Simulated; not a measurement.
# IC, PBE: a self-consistent calculation at fixed positions

Program: an electronic-structure code (development build), plane waves with its own PAW datasets. The system is an isolated atom, molecule or cluster in a periodic box.

## Input

Lengths are in Å, energies in eV and positions fractional. Keys for the starting density, mixing and convergence are left out.

```yaml
crystal:
  lattice:
    - [9.523357, 0.0, 0.0]
    - [0.0, 9.02093, 0.0]
    - [0.0, 0.0, 7.634948]
  atoms:
    - { symbol: I, position: [0.221023, 0.782729, 0.271178] }
    - { symbol: C, position: [0.065017, 0.840725, 0.128938] }
kpoints:
  mp_grid: { grid: [1, 1, 1], shift: [0.0, 0.0, 0.0] }
magnetization:
  spin_polarized: false
scf:
  occupations: { method: fermi_dirac }
  lower_state_search: "off"
hamiltonian:
  pseudopotentials: { kind: paw }
  xc: pbe
basis:
  ecutwfc: 420
```

## Result

- Free energy: -7757.9661 eV per cell, -3878.9830 eV per atom (its zero depends on the PAW datasets)
- Energy extrapolated to zero smearing: -7757.8536 eV per cell
- Valence electrons: 21
- k-points at the start of the run: 1
- Spin: not polarised

Electrons near each atom are the smooth valence density's integral over a sphere (radii in Å: I 1.40, C 1.06). The spheres may overlap, only waves up to 11 Å⁻¹ are summed, and the values aren't ionic charges.

| Atom | Electrons |
|---|---|
| I 1 | 15.25 |
| C 2 | 3.38 |

Long-wave Fourier components of the smooth valence density, as its integral over the cell times exp(-iG·r), in electrons:

| h k l | d, Å | Re | Im |
|---|---|---|---|
| 1 0 0 | 9.523 | 6.49 | -17.1 |
| 0 1 0 | 9.021 | 5.33 | 18.6 |
| 0 0 1 | 7.635 | 0.62 | -17.9 |
| 1 1 0 | 6.549 | 17.8 | 1.72 |
| 1 -1 0 | 6.549 | -13.1 | -9.18 |
| 1 0 1 | 5.957 | -13.2 | -3.97 |
| 1 0 -1 | 5.957 | 17.0 | 5.86 |
| 0 1 1 | 5.828 | 17.0 | -4.07 |
| 0 1 -1 | 5.828 | -15.1 | 4.47 |
| 1 1 1 | 4.971 | 1.10 | -14.1 |
| 1 1 -1 | 4.971 | -0.91 | 16.8 |
| 1 -1 1 | 4.971 | -5.31 | 10.5 |
| 1 -1 -1 | 4.971 | 9.49 | -13.6 |
| 2 0 0 | 4.762 | -10.3 | -7.05 |

This state isn't known to be the ground state.
